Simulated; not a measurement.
# In3Yb3Pt3, PBE: a self-consistent calculation at fixed positions

Program: an electronic-structure code (development build), plane waves with its own PAW datasets. The cell is a known structure type with other elements put in, then strained and with its atoms displaced. It was generated, and needn't be a real material.

## Input

Lengths are in Å, energies in eV and positions fractional. Keys for the starting density, mixing and convergence are left out.

```yaml
crystal:
  lattice:
    - [3.555261, 5.939191, 0.067907]
    - [-3.690367, 6.017195, -0.032437]
    - [0.050966, 0.010401, 3.753226]
  atoms:
    - { symbol: In, position: [0.238693, 0.768649, 0.026726] }
    - { symbol: In, position: [0.749165, 0.999401, 0.982031] }
    - { symbol: In, position: [0.000179, 0.240771, 0.994817] }
    - { symbol: Yb, position: [0.582216, 0.408244, 0.516422] }
    - { symbol: Yb, position: [0.408048, 0.012588, 0.518708] }
    - { symbol: Yb, position: [0.003303, 0.575711, 0.500541] }
    - { symbol: Pt, position: [0.330521, 0.342125, 0.983266] }
    - { symbol: Pt, position: [0.664886, 0.667026, 0.027658] }
    - { symbol: Pt, position: [0.998271, 0.998968, 0.516196] }
kpoints:
  mp_grid: { grid: [3, 3, 5], shift: [0.0, 0.0, 0.0] }
magnetization:
  spin_polarized: false
scf:
  occupations: { method: fermi_dirac }
  lower_state_search: "off"
hamiltonian:
  pseudopotentials: { kind: paw }
  xc: pbe
basis:
  ecutwfc: 420
```

## Result

- Free energy: -95751.8470 eV per cell, -10639.0941 eV per atom (its zero depends on the PAW datasets)
- Energy extrapolated to zero smearing: -95751.6683 eV per cell
- Valence electrons: 165
- k-points at the start of the run: 23
- Spin: not polarised

Electrons near each atom are the smooth valence density's integral over a sphere (radii in Å: In 1.40, Yb 1.40, Pt 1.40). The spheres may overlap, only waves up to 11 Å⁻¹ are summed, and the values aren't ionic charges.

| Atom | Electrons |
|---|---|
| In 1 | 11.95 |
| In 2 | 11.98 |
| In 3 | 11.98 |
| Yb 4 | 22.31 |
| Yb 5 | 22.30 |
| Yb 6 | 22.29 |
| Pt 7 | 17.30 |
| Pt 8 | 17.22 |
| Pt 9 | 17.59 |

Long-wave Fourier components of the smooth valence density, as its integral over the cell times exp(-iG·r), in electrons:

| h k l | d, Å | Re | Im |
|---|---|---|---|
| 0 1 0 | 6.256 | -3.30 | -3.02 |
| 1 0 0 | 6.134 | -3.23 | -1.60 |
| 1 1 0 | 5.977 | -4.02 | 1.23 |
| 0 0 1 | 3.752 | -15.6 | 4.39 |
| 1 -1 0 | 3.621 | 7.43 | -18.2 |
| 1 2 0 | 3.524 | 9.22 | -17.5 |
| 2 1 0 | 3.459 | 5.96 | 15.5 |
| 0 1 -1 | 3.247 | -7.23 | 0.08 |
| 1 0 1 | 3.239 | -1.79 | -0.46 |
| 0 1 1 | 3.189 | 3.78 | 5.56 |
| 1 1 1 | 3.187 | -4.01 | -1.17 |
| 1 1 -1 | 3.169 | 1.45 | -1.59 |
| 1 0 -1 | 3.164 | -3.21 | 2.29 |
| 0 2 0 | 3.128 | 26.8 | 0.74 |

This state isn't known to be the ground state.
